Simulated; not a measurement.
# Al4C3, PBE: a self-consistent calculation at fixed positions

Program: an electronic-structure code (development build), plane waves with its own PAW datasets. The cell is disordered. It was generated, and needn't be a real material.

## Input

Lengths are in Å, energies in eV and positions fractional. Keys for the starting density, mixing and convergence are left out.

```yaml
crystal:
  lattice:
    - [5.506936, -1.016945, 0.46964]
    - [0.019012, 4.55023, 0.080596]
    - [0.287044, -0.782275, 3.590731]
  atoms:
    - { symbol: Al, position: [0.226499, 0.747313, 0.495849] }
    - { symbol: Al, position: [0.444364, 0.272296, 0.362313] }
    - { symbol: C, position: [0.991551, 0.780352, 0.071972] }
    - { symbol: C, position: [0.719521, 0.970166, 0.382868] }
    - { symbol: Al, position: [0.554911, 0.698847, 0.891693] }
    - { symbol: Al, position: [0.832968, 0.294361, 0.876332] }
    - { symbol: C, position: [0.216791, 0.279493, 0.935493] }
kpoints:
  mp_grid: { grid: [4, 4, 5], shift: [0.5, 0.0, 0.5] }
magnetization:
  spin_polarized: false
scf:
  occupations: { method: fermi_dirac }
  lower_state_search: "off"
hamiltonian:
  pseudopotentials: { kind: paw }
  xc: pbe
basis:
  ecutwfc: 420
```

## Result

- Free energy: -2894.4765 eV per cell, -413.4966 eV per atom (its zero depends on the PAW datasets)
- Energy extrapolated to zero smearing: -2894.4372 eV per cell
- Valence electrons: 24
- k-points at the start of the run: 40
- Spin: not polarised

Electrons near each atom are the smooth valence density's integral over a sphere (radii in Å: Al 1.40, C 1.06). The spheres may overlap, only waves up to 11 Å⁻¹ are summed, and the values aren't ionic charges.

| Atom | Electrons |
|---|---|
| Al 1 | 2.21 |
| Al 2 | 2.46 |
| C 3 | 3.43 |
| C 4 | 3.54 |
| Al 5 | 2.31 |
| Al 6 | 2.24 |
| C 7 | 3.46 |

Long-wave Fourier components of the smooth valence density, as its integral over the cell times exp(-iG·r), in electrons:

| h k l | d, Å | Re | Im |
|---|---|---|---|
| 1 0 0 | 5.454 | 1.16 | -0.07 |
| 0 1 0 | 4.418 | 1.97 | 0.54 |
| 1 -1 0 | 3.701 | 2.44 | 1.07 |
| 0 0 1 | 3.564 | 2.82 | -1.51 |
| 1 0 1 | 3.243 | 5.16 | -2.90 |
| 1 1 0 | 3.216 | -2.07 | 4.30 |
| 0 1 -1 | 3.031 | -3.90 | 1.47 |
| 1 -1 1 | 2.970 | 2.25 | -1.91 |
| 1 0 -1 | 2.778 | 0.80 | -2.41 |
| 2 0 0 | 2.727 | -1.71 | -1.29 |
| 0 1 1 | 2.573 | 0.08 | -2.01 |
| 2 -1 0 | 2.484 | -0.53 | -3.61 |
| 1 1 -1 | 2.414 | -2.80 | 0.42 |
| 2 0 1 | 2.366 | 1.10 | -0.39 |

This state isn't known to be the ground state.
